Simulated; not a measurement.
# O2SLa2, a composed functional: a self-consistent calculation at fixed positions

Program: an electronic-structure code (development build), plane waves with its own PAW datasets. The cell is a known structure type with other elements put in, then strained and with its atoms displaced. It was generated, and needn't be a real material.

## Input

Lengths are in Å, energies in eV and positions fractional. Keys for the starting density, mixing and convergence are left out.

```yaml
crystal:
  lattice:
    - [3.987396, -0.000643, -0.021075]
    - [-1.994255, 3.501368, 0.004244]
    - [-0.036961, -0.012745, 7.133342]
  atoms:
    - { symbol: O, position: [0.335523, 0.67582, 0.622775] }
    - { symbol: O, position: [0.671839, 0.33254, 0.385649] }
    - { symbol: S, position: [0.004417, 0.003175, 0.999266] }
    - { symbol: La, position: [0.329235, 0.669034, 0.289108] }
    - { symbol: La, position: [0.657857, 0.318975, 0.706779] }
kpoints:
  mp_grid: { grid: [3, 3, 2], shift: [0, 0, 0] }
magnetization:
  spin_polarized: false
scf:
  occupations: { method: fermi_dirac, width: 0.134 }
hamiltonian:
  pseudopotentials: { kind: paw }
  xc:
    exchange: pbe
    correlation: pbe
    exx: [{ coeff: 0.293, omega: 0.564 }, { coeff: 0.094 }]
basis:
  ecutwfc: 420
```

## Result

The hybrid ran on the mesh above. Its free energy and density were then corrected to a 5×5×3 mesh, by adding the change that a PBE run showed between the two meshes.

- Free energy: -14557.7481 eV per cell, -2911.5496 eV per atom (its zero depends on the PAW datasets)
- Valence electrons: 40
- k-points at the start of the run: 10
- Spin: not polarised

Electrons near each atom are the smooth valence density's integral over a sphere (radii in Å: O 0.95, S 1.32, La 1.40). The spheres may overlap, only waves up to 11 Å⁻¹ are summed, and the values aren't ionic charges.

| Atom | Electrons |
|---|---|
| O 1 | 5.75 |
| O 2 | 5.75 |
| S 3 | 5.37 |
| La 4 | 8.19 |
| La 5 | 8.24 |

Long-wave Fourier components of the smooth valence density, as the integral over the cell of the density times exp(-iG·r), in electrons:

| h k l | d, Å | Re | Im |
|---|---|---|---|
| 0 0 1 | 7.133 | -7.66 | 0.21 |
| 0 0 2 | 3.567 | -4.64 | -0.26 |
| 0 1 0 | 3.501 | -6.02 | -0.12 |
| 1 -1 0 | 3.465 | -7.39 | -0.07 |
| 1 0 0 | 3.464 | -6.77 | -0.18 |
| 0 1 -1 | 3.147 | 5.52 | -0.23 |
| 0 1 1 | 3.138 | 9.06 | 0.49 |
| 1 0 -1 | 3.130 | 9.09 | 0.13 |
| 1 -1 -1 | 3.126 | 6.24 | 0.30 |
| 1 -1 1 | 3.108 | 9.38 | 0.15 |
| 1 0 1 | 3.103 | 5.96 | -0.84 |
| 0 1 -2 | 2.503 | -0.82 | -0.18 |
| 1 0 -2 | 2.499 | 8.43 | 0.13 |
| 1 -1 -2 | 2.494 | -0.33 | -0.52 |

This state isn't known to be the ground state.
